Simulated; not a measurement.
# Cs2OsO2, a composed functional: a self-consistent calculation at fixed positions

Program: an electronic-structure code (development build), plane waves with its own PAW datasets. The cell is a known structure type with other elements put in, at an estimated volume. It was generated, and needn't be a real material.

## Input

Lengths are in Å, energies in eV and positions fractional. Keys for the starting density, mixing and convergence are left out.

```yaml
crystal:
  lattice:
    - [0.0, 4.239437, 0.0]
    - [4.239437, 0.0, 0.0]
    - [2.119719, 2.119719, -6.884688]
  atoms:
    - { symbol: Cs, position: [0.6574, 0.6574, 0.6852] }
    - { symbol: Cs, position: [0.3426, 0.3426, 0.3148] }
    - { symbol: Os, position: [0.0, 0.0, 0.0], spin: 2.0 }
    - { symbol: O, position: [0.8686, 0.8686, 0.2628] }
    - { symbol: O, position: [0.1314, 0.1314, 0.7372] }
kpoints:
  mp_grid: { grid: [3, 3, 2], shift: [0, 0, 0] }
magnetization:
  spin_polarized: true
scf:
  occupations: { method: methfessel_paxton, width: 0.2824 }
hamiltonian:
  pseudopotentials: { kind: paw }
  xc: { exchange: pbe, correlation: pbe, exx: { coeff: 0.351 } }
basis:
  ecutwfc: 420
```

## Result

The hybrid ran on the mesh above. Its free energy and density were then corrected to a 5×5×3 mesh, by adding the change that a PBE run showed between the two meshes.

- Free energy: -23868.9814 eV per cell, -4773.7963 eV per atom (its zero depends on the PAW datasets)
- Valence electrons: 46
- k-points at the start of the run: 8
- Spin: collinear, with every site's spin moment under 0.01 μB

Electrons near each atom are the smooth valence density's integral over a sphere (radii in Å: Cs 1.40, Os 1.40, O 0.95). The spheres may overlap, only waves up to 11 Å⁻¹ are summed, and the values aren't ionic charges.

| Atom | Electrons |
|---|---|
| Cs 1 | 6.73 |
| Cs 2 | 6.73 |
| Os 3 | 15.28 |
| O 4 | 5.74 |
| O 5 | 5.74 |

Long-wave Fourier components of the smooth valence density, as its integral over the cell times exp(-iG·r), in electrons:

| h k l | d, Å | Re | Im |
|---|---|---|---|
| 0 0 1 | 6.885 | 7.82 | 0.00 |
| 0 1 0 | 4.052 | 13.2 | 0.00 |
| 1 0 0 | 4.052 | 13.2 | 0.00 |
| 0 1 1 | 4.052 | 13.2 | 0.00 |
| 1 0 1 | 4.052 | 13.2 | 0.00 |
| 0 0 2 | 3.442 | -4.36 | 0.00 |
| 0 1 2 | 3.114 | 8.40 | 0.00 |
| 0 1 -1 | 3.114 | 8.40 | 0.00 |
| 1 0 2 | 3.114 | 8.40 | 0.00 |
| 1 0 -1 | 3.114 | 8.40 | 0.00 |
| 1 1 1 | 2.998 | 23.7 | 0.00 |
| 1 -1 0 | 2.998 | 23.7 | 0.00 |
| 1 1 0 | 2.748 | 5.24 | 0.00 |
| 1 1 2 | 2.748 | 5.24 | 0.00 |

This state isn't known to be the ground state.
